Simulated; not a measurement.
# Cd2Ge2Li4S8, a composed functional: a self-consistent calculation at fixed positions

Program: an electronic-structure code (development build), plane waves with its own PAW datasets. The cell is strained, with displaced atoms. It was generated, and needn't be a real material.

## Input

Lengths are in Å, energies in eV and positions fractional. Keys for the starting density, mixing and convergence are left out.

```yaml
crystal:
  lattice:
    - [7.900836, 0.00022, 0.003176]
    - [0.000195, 7.174446, 0.053783]
    - [0.002614, 0.050006, 6.58663]
  atoms:
    - { symbol: Cd, position: [0.999038, 0.858868, 0.356094] }
    - { symbol: Cd, position: [0.482474, 0.148618, 0.872142] }
    - { symbol: Ge, position: [0.497404, 0.822178, 0.412666] }
    - { symbol: Ge, position: [0.002426, 0.175408, 0.877012] }
    - { symbol: Li, position: [0.75467, 0.654796, 0.854482] }
    - { symbol: Li, position: [0.741635, 0.349696, 0.400998] }
    - { symbol: Li, position: [0.263825, 0.663087, 0.866006] }
    - { symbol: Li, position: [0.259458, 0.344291, 0.376736] }
    - { symbol: S, position: [0.012741, 0.853464, 0.752623] }
    - { symbol: S, position: [0.521368, 0.122575, 0.273979] }
    - { symbol: S, position: [0.738929, 0.682238, 0.237068] }
    - { symbol: S, position: [0.75368, 0.321013, 0.742973] }
    - { symbol: S, position: [0.289657, 0.663445, 0.244907] }
    - { symbol: S, position: [0.22445, 0.332977, 0.74981] }
    - { symbol: S, position: [0.507067, 0.77217, 0.709476] }
    - { symbol: S, position: [0.996998, 0.169511, 0.223015] }
kpoints:
  mp_grid: { grid: [3, 3, 3], shift: [0.0, 0.0, 0.0] }
magnetization:
  spin_polarized: false
scf:
  occupations: { method: fermi_dirac }
  lower_state_search: "off"
hamiltonian:
  pseudopotentials: { kind: paw }
  xc: { exchange: rpw86, correlation: lyp }
basis:
  ecutwfc: 420
```

## Result

- Free energy: -33427.9379 eV per cell, -2089.2461 eV per atom (its zero depends on the PAW datasets)
- Energy extrapolated to zero smearing: -33427.9375 eV per cell
- Valence electrons: 128
- k-points at the start of the run: 14
- Spin: not polarised

Electrons near each atom are the smooth valence density's integral over a sphere (radii in Å: Cd 1.40, Ge 1.40, Li 1.40, S 1.32). The spheres may overlap, only waves up to 11 Å⁻¹ are summed, and the values aren't ionic charges.

| Atom | Electrons |
|---|---|
| Cd 1 | 18.74 |
| Cd 2 | 18.61 |
| Ge 3 | 13.34 |
| Ge 4 | 12.97 |
| Li 5 | 2.78 |
| Li 6 | 2.78 |
| Li 7 | 2.82 |
| Li 8 | 2.65 |
| S 9 | 5.27 |
| S 10 | 5.29 |
| S 11 | 5.30 |
| S 12 | 5.32 |
| S 13 | 5.33 |
| S 14 | 5.36 |
| S 15 | 5.61 |
| S 16 | 5.39 |

Long-wave Fourier components of the smooth valence density, as the integral over the cell of the density times exp(-iG·r), in electrons:

| h k l | d, Å | Re | Im |
|---|---|---|---|
| 1 0 0 | 7.901 | -0.99 | -1.41 |
| 0 1 0 | 7.174 | 28.5 | 0.91 |
| 0 0 1 | 6.586 | -1.76 | 1.46 |
| 1 1 0 | 5.311 | 1.42 | 1.57 |
| 1 -1 0 | 5.311 | 3.65 | -2.41 |
| 1 0 1 | 5.061 | 0.98 | -10.3 |
| 1 0 -1 | 5.057 | -3.00 | 6.81 |
| 0 1 1 | 4.888 | 28.1 | -31.4 |
| 0 1 -1 | 4.816 | -28.3 | -26.6 |
| 1 1 1 | 4.158 | -1.93 | -5.89 |
| 1 -1 -1 | 4.156 | -2.36 | 3.09 |
| 1 -1 1 | 4.113 | -2.72 | -9.07 |
| 1 1 -1 | 4.111 | -9.23 | 9.36 |
| 2 0 0 | 3.950 | 44.1 | 2.60 |

This state isn't known to be the ground state.
